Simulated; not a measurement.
# Sm3Pd3Hg3, PBE: a self-consistent calculation at fixed positions

Program: an electronic-structure code (development build), plane waves with its own PAW datasets. The cell is disordered. It was generated, and needn't be a real material.

## Input

Lengths are in Å, energies in eV and positions fractional. Keys for the starting density, mixing and convergence are left out.

```yaml
crystal:
  lattice:
    - [5.799005, 0.336442, 0.28076]
    - [1.126403, 5.948395, 0.850081]
    - [-0.577986, 0.024239, 5.956834]
  atoms:
    - { symbol: Sm, position: [0.547411, 0.788888, 0.47972] }
    - { symbol: Sm, position: [0.575013, 0.268766, 0.172358] }
    - { symbol: Sm, position: [0.039468, 0.349929, 0.916113] }
    - { symbol: Pd, position: [0.114595, 0.192077, 0.413368] }
    - { symbol: Pd, position: [0.513541, 0.814004, 0.979342] }
    - { symbol: Pd, position: [0.438844, 0.348446, 0.630377] }
    - { symbol: Hg, position: [0.801961, 0.014965, 0.772995] }
    - { symbol: Hg, position: [0.078726, 0.722966, 0.577495] }
    - { symbol: Hg, position: [0.017406, 0.886487, 0.16285] }
kpoints:
  mp_grid: { grid: [3, 3, 3], shift: [0.0, 0.5, 0.5] }
magnetization:
  spin_polarized: false
scf:
  occupations: { method: fermi_dirac }
  lower_state_search: "off"
hamiltonian:
  pseudopotentials: { kind: paw }
  xc: pbe
basis:
  ecutwfc: 420
```

## Result

- Free energy: -87080.0212 eV per cell, -9675.5579 eV per atom (its zero depends on the PAW datasets)
- Energy extrapolated to zero smearing: -87078.8281 eV per cell
- Valence electrons: 162
- k-points at the start of the run: 14
- Spin: not polarised

Electrons near each atom are the smooth valence density's integral over a sphere (radii in Å: Sm 1.40, Pd 1.40, Hg 1.40). The spheres may overlap, only waves up to 11 Å⁻¹ are summed, and the values aren't ionic charges.

| Atom | Electrons |
|---|---|
| Sm 1 | 13.80 |
| Sm 2 | 13.76 |
| Sm 3 | 13.78 |
| Pd 4 | 17.27 |
| Pd 5 | 17.21 |
| Pd 6 | 17.39 |
| Hg 7 | 19.04 |
| Hg 8 | 18.94 |
| Hg 9 | 18.87 |

Long-wave Fourier components of the smooth valence density, as its integral over the cell times exp(-iG·r), in electrons:

| h k l | d, Å | Re | Im |
|---|---|---|---|
| 0 0 1 | 5.918 | -8.04 | 9.34 |
| 0 1 0 | 5.865 | 24.2 | 2.80 |
| 1 0 0 | 5.617 | 7.97 | -2.22 |
| 1 1 0 | 4.699 | 7.73 | 18.8 |
| 0 1 1 | 4.495 | 7.52 | -6.88 |
| 1 0 -1 | 4.252 | 5.19 | 20.8 |
| 1 0 1 | 3.917 | -9.49 | 13.6 |
| 0 1 -1 | 3.900 | 9.31 | 6.69 |
| 1 1 1 | 3.762 | -17.6 | -15.6 |
| 1 -1 0 | 3.622 | 16.2 | 14.0 |
| 1 1 -1 | 3.603 | 16.8 | -2.31 |
| 1 -1 -1 | 3.301 | 7.95 | 17.7 |
| 0 0 2 | 2.959 | 12.8 | -13.5 |
| 0 2 0 | 2.933 | -36.4 | 31.1 |

This state isn't known to be the ground state.
